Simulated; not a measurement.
# Hf2Ge2Ni2, r2SCAN: a self-consistent calculation at fixed positions

Program: an electronic-structure code (development build), plane waves with its own PAW datasets. The cell is a known structure type with other elements put in, at an estimated volume. It was generated, and needn't be a real material.

## Input

Lengths are in Å, energies in eV and positions fractional. Keys for the starting density, mixing and convergence are left out.

```yaml
crystal:
  lattice:
    - [0.0, 2.91062299, 2.91062299]
    - [2.91062299, 0.0, 2.91062299]
    - [5.82124598, 5.82124598, 0.0]
  atoms:
    - { symbol: Hf, position: [0.25, 0.25, 0.125] }
    - { symbol: Hf, position: [0.25, 0.25, 0.625] }
    - { symbol: Ge, position: [0.0, 0.0, 0.0] }
    - { symbol: Ge, position: [0.0, 0.0, 0.5] }
    - { symbol: Ni, position: [0.5, 0.5, 0.25] }
    - { symbol: Ni, position: [0.5, 0.5, 0.75] }
kpoints:
  mp_grid: { grid: [5, 5, 3], shift: [0.5, 0.5, 0.0] }
magnetization:
  spin_polarized: true
  magnetic_field: -2.68
scf:
  occupations: { method: fermi_dirac }
hamiltonian:
  pseudopotentials: { kind: paw }
  xc: r2scan
basis:
  ecutwfc: 500
```

## Result

- Free energy: -51761.2724 eV per cell, -8626.8787 eV per atom (its zero depends on the PAW datasets)
- Energy extrapolated to zero smearing: -51761.2160 eV per cell
- Valence electrons: 116
- k-points at the start of the run: 24
- Spin: collinear, with every site's spin moment under 0.01 μB

Electrons near each atom are the smooth valence density's integral over a sphere (radii in Å: Hf 1.40, Ge 1.40, Ni 1.38). The spheres may overlap, only waves up to 11 Å⁻¹ are summed, and the values aren't ionic charges.

| Atom | Electrons |
|---|---|
| Hf 1 | 24.42 |
| Hf 2 | 24.42 |
| Ge 3 | 13.30 |
| Ge 4 | 13.30 |
| Ni 5 | 17.75 |
| Ni 6 | 17.75 |

Long-wave Fourier components of the smooth valence density, as the integral over the cell of the density times exp(-iG·r), in electrons:

| h k l | d, Å | Re | Im |
|---|---|---|---|
| 0 0 2 | 3.361 | -8.04 | -37.3 |
| 0 1 0 | 3.361 | -8.04 | -37.3 |
| 1 1 2 | 3.361 | -8.05 | 37.3 |
| 1 0 0 | 3.361 | -8.04 | -37.3 |
| 0 1 2 | 2.911 | 11.8 | 0.00 |
| 1 0 2 | 2.911 | 11.8 | 0.00 |
| 1 1 0 | 2.911 | 11.8 | 0.00 |
| 1 1 4 | 2.058 | 61.5 | 0.00 |
| 1 2 2 | 2.058 | 61.5 | 0.00 |
| 1 -1 0 | 2.058 | 61.5 | 0.00 |
| 0 1 -2 | 2.058 | 61.5 | 0.00 |
| 1 0 -2 | 2.058 | 61.5 | 0.00 |
| 2 1 2 | 2.058 | 61.5 | 0.00 |
| 0 1 4 | 1.755 | -5.63 | 20.4 |

This state isn't known to be the ground state.
